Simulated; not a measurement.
# CoFe, PBE: a self-consistent calculation at fixed positions

Program: an electronic-structure code (development build), plane waves with its own PAW datasets. The cell is a known structure type with other elements put in, then strained and with its atoms displaced. It was generated, and needn't be a real material.

## Input

Lengths are in Å, energies in eV and positions fractional. Keys for the starting density, mixing and convergence are left out.

```yaml
crystal:
  lattice:
    - [2.921563, 0.000462, -0.000787]
    - [0.000462, 2.940694, 0.006864]
    - [-0.000787, 0.006864, 2.938367]
  atoms:
    - { symbol: Co, position: [0.501822, 0.481786, 0.546624] }
    - { symbol: Fe, position: [0.98427, 0.974475, 0.013877] }
kpoints:
  mp_grid: { grid: [6, 6, 6], shift: [0.0, 0.0, 0.0] }
magnetization:
  spin_polarized: false
scf:
  occupations: { method: fermi_dirac }
  lower_state_search: "off"
hamiltonian:
  pseudopotentials: { kind: paw }
  xc: pbe
basis:
  ecutwfc: 420
```

## Result

- Free energy: -9605.3444 eV per cell, -4802.6722 eV per atom (its zero depends on the PAW datasets)
- Energy extrapolated to zero smearing: -9605.2151 eV per cell
- Valence electrons: 33
- k-points at the start of the run: 112
- Spin: not polarised

Electrons near each atom are the smooth valence density's integral over a sphere (radii in Å: Co 1.39, Fe 1.40). The spheres may overlap, only waves up to 11 Å⁻¹ are summed, and the values aren't ionic charges.

| Atom | Electrons |
|---|---|
| Co 1 | 16.74 |
| Fe 2 | 15.79 |

Long-wave Fourier components of the smooth valence density, as its integral over the cell times exp(-iG·r), in electrons:

| h k l | d, Å | Re | Im |
|---|---|---|---|
| 0 1 0 | 2.941 | -1.23 | 0.39 |
| 0 0 1 | 2.938 | -0.67 | 2.63 |
| 1 0 0 | 2.922 | -1.22 | 1.26 |
| 0 1 1 | 2.083 | 18.3 | -1.12 |
| 0 1 -1 | 2.074 | 17.4 | 6.01 |
| 1 1 0 | 2.073 | 18.1 | 3.22 |
| 1 0 -1 | 2.072 | 17.9 | 4.32 |
| 1 -1 0 | 2.072 | 18.3 | -1.76 |
| 1 0 1 | 2.071 | 18.0 | -2.84 |
| 1 -1 -1 | 1.696 | -1.04 | -1.17 |
| 1 1 1 | 1.696 | -1.11 | 2.73 |
| 1 1 -1 | 1.692 | -0.94 | -0.77 |
| 1 -1 1 | 1.690 | -0.53 | 2.27 |
| 0 2 0 | 1.470 | 12.2 | 3.38 |

This state isn't known to be the ground state.
